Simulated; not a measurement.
# O14Sr2Nb4Li4Bi, PBE: a self-consistent calculation at fixed positions

Program: an electronic-structure code (development build), plane waves with its own PAW datasets. The cell is a crystal's, with a point defect. It was generated, and needn't be a real material.

## Input

Lengths are in Å, energies in eV and positions fractional. Keys for the starting density, mixing and convergence are left out.

```yaml
crystal:
  lattice:
    - [-5.908546, 5.909825, 0.026398]
    - [2.966296, 0.054448, 9.547415]
    - [2.958646, 2.95928, 0.019309]
  atoms:
    - { symbol: O, position: [0.136059, 0.575024, 0.710041] }
    - { symbol: O, position: [0.637904, 0.563722, 0.714212] }
    - { symbol: O, position: [0.368127, 0.436765, 0.267878] }
    - { symbol: O, position: [0.865969, 0.436148, 0.287336] }
    - { symbol: Sr, position: [0.007863, 0.001074, 0.996537] }
    - { symbol: Sr, position: [0.493418, 0.995356, 0.021356] }
    - { symbol: O, position: [0.24655, 0.996505, 0.512411] }
    - { symbol: O, position: [0.754602, 0.001123, 0.500847] }
    - { symbol: Nb, position: [0.189618, 0.773862, 0.607734] }
    - { symbol: Nb, position: [0.686754, 0.767014, 0.6081] }
    - { symbol: Nb, position: [0.314835, 0.221441, 0.386594] }
    - { symbol: Nb, position: [0.805335, 0.227004, 0.36826] }
    - { symbol: Li, position: [0.116009, 0.496375, 0.231853] }
    - { symbol: Li, position: [0.62517, 0.496844, 0.285941] }
    - { symbol: Li, position: [0.3744, 0.498779, 0.760368] }
    - { symbol: Li, position: [0.870297, 0.496326, 0.747192] }
    - { symbol: O, position: [0.046106, 0.220334, 0.373065] }
    - { symbol: O, position: [0.554764, 0.215494, 0.366147] }
    - { symbol: O, position: [0.195204, 0.774817, 0.11404] }
    - { symbol: O, position: [0.696127, 0.785745, 0.113088] }
    - { symbol: O, position: [0.449877, 0.791288, 0.605712] }
    - { symbol: O, position: [0.939196, 0.777608, 0.602929] }
    - { symbol: O, position: [0.315212, 0.225077, 0.917654] }
    - { symbol: O, position: [0.805126, 0.218182, 0.915455] }
    - { symbol: Bi, position: [0.943753, 0.690681, 0.198069] }
kpoints:
  mp_grid: { grid: [3, 2, 5], shift: [0.0, 0.5, 0.0] }
magnetization:
  spin_polarized: false
scf:
  occupations: { method: fermi_dirac }
  lower_state_search: "off"
hamiltonian:
  pseudopotentials: { kind: paw }
  xc: pbe
basis:
  ecutwfc: 420
```

## Result

- Free energy: -46476.5244 eV per cell, -1859.0610 eV per atom (its zero depends on the PAW datasets)
- Energy extrapolated to zero smearing: -46476.3847 eV per cell
- Valence electrons: 183
- k-points at the start of the run: 15
- Spin: not polarised

Electrons near each atom are the smooth valence density's integral over a sphere (radii in Å: O 0.95, Sr 1.40, Nb 1.40, Li 1.40, Bi 1.40). The spheres may overlap, only waves up to 11 Å⁻¹ are summed, and the values aren't ionic charges.

| Atom | Electrons |
|---|---|
| O 1 | 5.70 |
| O 2 | 5.67 |
| O 3 | 5.62 |
| O 4 | 5.70 |
| Sr 5 | 8.01 |
| Sr 6 | 7.94 |
| O 7 | 5.66 |
| O 8 | 5.63 |
| Nb 9 | 11.89 |
| Nb 10 | 11.69 |
| Nb 11 | 11.48 |
| Nb 12 | 11.65 |
| Li 13 | 2.93 |
| Li 14 | 2.92 |
| Li 15 | 2.79 |
| Li 16 | 3.00 |
| O 17 | 5.64 |
| O 18 | 5.69 |
| O 19 | 5.76 |
| O 20 | 5.69 |
| O 21 | 5.65 |
| O 22 | 5.82 |
| O 23 | 5.66 |
| O 24 | 5.68 |
| Bi 25 | 13.21 |

Long-wave Fourier components of the smooth valence density, as its integral over the cell times exp(-iG·r), in electrons:

| h k l | d, Å | Re | Im |
|---|---|---|---|
| 0 1 0 | 9.544 | 8.15 | 13.3 |
| 1 0 0 | 8.174 | 11.7 | 5.06 |
| 1 -1 0 | 6.965 | -1.50 | -14.6 |
| 1 1 0 | 5.654 | -7.54 | 8.45 |
| 0 2 0 | 4.772 | -36.2 | -7.91 |
| 1 -2 0 | 4.554 | -10.0 | 4.44 |
| 0 1 1 | 4.095 | -23.0 | 1.69 |
| 2 0 0 | 4.087 | -17.0 | 7.43 |
| 0 0 1 | 4.080 | -23.6 | -14.0 |
| 2 -1 0 | 4.076 | -28.6 | -8.32 |
| 1 2 0 | 3.792 | -3.85 | -10.3 |
| 1 -1 -1 | 3.725 | 8.19 | -3.70 |
| 1 0 1 | 3.720 | 6.92 | -7.96 |
| 1 1 1 | 3.601 | 5.96 | 9.68 |

This state isn't known to be the ground state.
